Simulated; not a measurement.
# Se4K2La2YB2, a composed functional: a self-consistent calculation at fixed positions

Program: an electronic-structure code (development build), plane waves with its own PAW datasets. The cell is a stack of two films. It was generated, and needn't be a real material.

## Input

Lengths are in Å, energies in eV and positions fractional. Keys for the starting density, mixing and convergence are left out.

```yaml
crystal:
  lattice:
    - [3.326042, -0.041545, -0.054928]
    - [1.627039, 2.933476, -0.020174]
    - [-0.369877, 0.056683, 23.599206]
  atoms:
    - { symbol: Se, position: [0.11889, 0.263548, 0.365388] }
    - { symbol: Se, position: [0.441051, 0.597142, 0.774771] }
    - { symbol: Se, position: [0.191604, 0.301043, 0.536247] }
    - { symbol: Se, position: [0.429014, 0.609383, 0.122721] }
    - { symbol: K, position: [0.784184, 0.934387, 0.250534] }
    - { symbol: K, position: [0.814385, 0.880816, 0.662406] }
    - { symbol: La, position: [0.855598, 0.916581, 0.457155] }
    - { symbol: La, position: [0.802252, 0.949831, 0.043775] }
    - { symbol: "Y", position: [0.363174, 0.340195, 0.87095] }
    - { symbol: B, position: [0.719484, 0.672364, 0.952325] }
    - { symbol: B, position: [0.076801, 0.087626, 0.949449] }
kpoints:
  mp_grid: { grid: [6, 6, 1], shift: [0.5, 0.0, 0.0] }
magnetization:
  spin_polarized: false
scf:
  occupations: { method: fermi_dirac }
  lower_state_search: "off"
hamiltonian:
  pseudopotentials: { kind: paw }
  xc: { exchange: { rpbe: 0.17, slater: 0.83 }, correlation: lyp }
basis:
  ecutwfc: 420
```

## Result

- Free energy: -40567.6982 eV per cell, -3687.9726 eV per atom (its zero depends on the PAW datasets)
- Energy extrapolated to zero smearing: -40567.6079 eV per cell
- Valence electrons: 121
- k-points at the start of the run: 18
- Spin: not polarised

Electrons near each atom are the smooth valence density's integral over a sphere (radii in Å: Se 1.40, K 1.40, La 1.40, Y 1.40, B 1.15). The spheres may overlap, only waves up to 11 Å⁻¹ are summed, and the values aren't ionic charges.

| Atom | Electrons |
|---|---|
| Se 1 | 15.06 |
| Se 2 | 15.02 |
| Se 3 | 15.28 |
| Se 4 | 15.27 |
| K 5 | 7.86 |
| K 6 | 7.86 |
| La 7 | 8.64 |
| La 8 | 8.70 |
| Y 9 | 9.18 |
| B 10 | 2.91 |
| B 11 | 2.90 |

Long-wave Fourier components of the smooth valence density, as its integral over the cell times exp(-iG·r), in electrons:

| h k l | d, Å | Re | Im |
|---|---|---|---|
| 0 0 1 | 23.590 | -3.73 | -1.14 |
| 0 0 2 | 11.795 | 6.99 | 3.86 |
| 0 0 3 | 7.863 | -12.4 | -18.0 |
| 0 0 4 | 5.897 | -4.32 | -14.6 |
| 0 0 5 | 4.718 | -7.74 | 14.8 |
| 0 0 6 | 3.932 | -2.39 | -3.48 |
| 0 0 7 | 3.370 | -14.2 | 19.2 |
| 0 1 0 | 2.954 | -8.42 | -3.30 |
| 0 0 8 | 2.949 | 23.0 | -16.4 |
| 0 1 1 | 2.932 | -10.5 | 9.75 |
| 0 1 -1 | 2.929 | -2.37 | 26.1 |
| 1 0 0 | 2.928 | -3.71 | -13.0 |
| 1 0 -1 | 2.916 | -23.8 | 17.6 |
| 1 0 1 | 2.895 | -18.1 | -3.75 |

This state isn't known to be the ground state.
